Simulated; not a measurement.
# Pb4O2F2Cl2, PBE: a self-consistent calculation at fixed positions

Program: an electronic-structure code (development build), plane waves with its own PAW datasets. The cell is strained, with displaced atoms. It was generated, and needn't be a real material.

## Input

Lengths are in Å, energies in eV and positions fractional. Keys for the starting density, mixing and convergence are left out.

```yaml
crystal:
  lattice:
    - [-5.975592, 0.012218, 0.073013]
    - [0.012218, -5.923118, 0.181108]
    - [-0.086142, 2.76304, 6.13967]
  atoms:
    - { symbol: Pb, position: [0.77812, 0.890771, 0.26197] }
    - { symbol: Pb, position: [0.210538, 0.36058, 0.294634] }
    - { symbol: Pb, position: [0.787165, 0.604982, 0.690084] }
    - { symbol: Pb, position: [0.225193, 0.110938, 0.724072] }
    - { symbol: O, position: [0.009407, 0.249318, 0.497019] }
    - { symbol: O, position: [0.988657, 0.748768, 0.513811] }
    - { symbol: F, position: [0.488752, 0.257414, 0.520279] }
    - { symbol: F, position: [0.498644, 0.760348, 0.483084] }
    - { symbol: Cl, position: [0.755628, 0.260649, 0.986616] }
    - { symbol: Cl, position: [0.245888, 0.742956, 0.972355] }
kpoints:
  mp_grid: { grid: [3, 4, 3], shift: [0.0, 0.0, 0.0] }
magnetization:
  spin_polarized: false
scf:
  occupations: { method: fermi_dirac }
  lower_state_search: "off"
hamiltonian:
  pseudopotentials: { kind: paw }
  xc: pbe
basis:
  ecutwfc: 420
```

## Result

- Free energy: -52540.4498 eV per cell, -5254.0450 eV per atom (its zero depends on the PAW datasets)
- Energy extrapolated to zero smearing: -52540.4498 eV per cell
- Valence electrons: 96
- k-points at the start of the run: 19
- Spin: not polarised

Electrons near each atom are the smooth valence density's integral over a sphere (radii in Å: Pb 1.40, O 0.95, F 0.96, Cl 1.28). The spheres may overlap, only waves up to 11 Å⁻¹ are summed, and the values aren't ionic charges.

| Atom | Electrons |
|---|---|
| Pb 1 | 11.72 |
| Pb 2 | 11.92 |
| Pb 3 | 11.97 |
| Pb 4 | 11.77 |
| O 5 | 5.65 |
| O 6 | 5.61 |
| F 7 | 6.66 |
| F 8 | 6.65 |
| Cl 9 | 6.16 |
| Cl 10 | 6.16 |

Long-wave Fourier components of the smooth valence density, as its integral over the cell times exp(-iG·r), in electrons:

| h k l | d, Å | Re | Im |
|---|---|---|---|
| 0 0 1 | 6.220 | -22.9 | 1.67 |
| 1 0 0 | 5.974 | 7.63 | -0.47 |
| 0 1 0 | 5.476 | 0.60 | -1.77 |
| 0 1 -1 | 5.216 | 2.41 | 1.97 |
| 1 0 1 | 4.364 | 1.79 | 0.29 |
| 1 0 -1 | 4.255 | -1.23 | 0.60 |
| 1 1 0 | 4.049 | -16.9 | -1.87 |
| 1 -1 0 | 4.024 | 15.0 | -1.08 |
| 1 -1 1 | 3.959 | 14.4 | -1.42 |
| 1 1 -1 | 3.900 | -6.71 | -0.73 |
| 0 1 1 | 3.499 | 1.90 | -0.99 |
| 0 1 -2 | 3.300 | -5.11 | 0.70 |
| 0 0 2 | 3.110 | 0.04 | -1.47 |
| 1 1 1 | 3.044 | 31.8 | 3.08 |

This state isn't known to be the ground state.
